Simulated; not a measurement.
# O2HfCr, HSE06: a self-consistent calculation at fixed positions

Program: an electronic-structure code (development build), plane waves with its own PAW datasets. The cell is a known structure type with other elements put in, then strained and with its atoms displaced. It was generated, and needn't be a real material.

## Input

Lengths are in Å, energies in eV and positions fractional. Keys for the starting density, mixing and convergence are left out.

```yaml
crystal:
  lattice:
    - [3.050353, 0.063598, 0.027649]
    - [-1.470099, 2.660932, -0.058776]
    - [0.00913, -1.881218, 5.108418]
  atoms:
    - { symbol: O, position: [0.227443, 0.444889, 0.726571] }
    - { symbol: O, position: [0.775932, 0.53734, 0.297064] }
    - { symbol: Hf, position: [0.968689, 0.993014, 0.004323] }
    - { symbol: Cr, position: [0.505759, 0.968267, 0.492034], spin: 3.0 }
kpoints:
  mp_grid: { grid: [4, 4, 2], shift: [0, 0, 0] }
magnetization:
  spin_polarized: true
scf:
  occupations: { method: fermi_dirac }
hamiltonian:
  pseudopotentials: { kind: paw }
  xc: hse06
basis:
  ecutwfc: 420
```

## Result

The hybrid ran on the mesh above. Its free energy and density were then corrected to a 7×7×4 mesh, by adding the change that a PBE run showed between the two meshes.

- Free energy: -20234.3349 eV per cell, -5058.5837 eV per atom (its zero depends on the PAW datasets)
- Valence electrons: 52
- k-points at the start of the run: 20
- Spin: collinear
- Total spin moment of the cell: about 3.5 μB

Electrons near each atom are the smooth valence density's integral over a sphere (radii in Å: O 0.95, Hf 1.40, Cr 1.40). The spheres may overlap, only waves up to 11 Å⁻¹ are summed, and the values aren't ionic charges. The spin moments are the program's own, from other spheres that don't overlap.

| Atom | Electrons | Spin moment, μB |
|---|---|---|
| O 1 | 5.81 | 0.01 |
| O 2 | 5.86 | 0.03 |
| Hf 3 | 24.29 | -0.27 |
| Cr 4 | 13.88 | 2.80 |

Long-wave Fourier components of the smooth valence density, as its integral over the cell times exp(-iG·r), in electrons:

| h k l | d, Å | Re | Im |
|---|---|---|---|
| 0 0 1 | 5.076 | 7.89 | -1.02 |
| 0 1 -1 | 2.664 | 6.77 | -0.23 |
| 1 0 0 | 2.659 | 8.17 | 3.42 |
| 1 -1 0 | 2.554 | 8.06 | 4.27 |
| 1 0 -1 | 2.546 | 15.5 | 2.18 |
| 0 0 2 | 2.538 | 16.8 | 1.06 |
| 0 1 0 | 2.509 | 15.9 | 1.92 |
| 1 -1 1 | 2.490 | 15.4 | 1.48 |
| 0 1 -2 | 2.233 | 27.7 | 3.47 |
| 1 0 1 | 2.203 | 27.1 | 1.84 |
| 1 -1 -1 | 2.118 | 25.8 | 0.30 |
| 1 0 -2 | 2.021 | 6.96 | 4.24 |
| 1 -1 2 | 2.013 | 7.36 | 1.73 |
| 0 1 1 | 1.983 | 8.52 | -1.53 |

This state isn't known to be the ground state. A hybrid can settle in a wrong state on a partly filled d or f shell, so these values are doubtful.
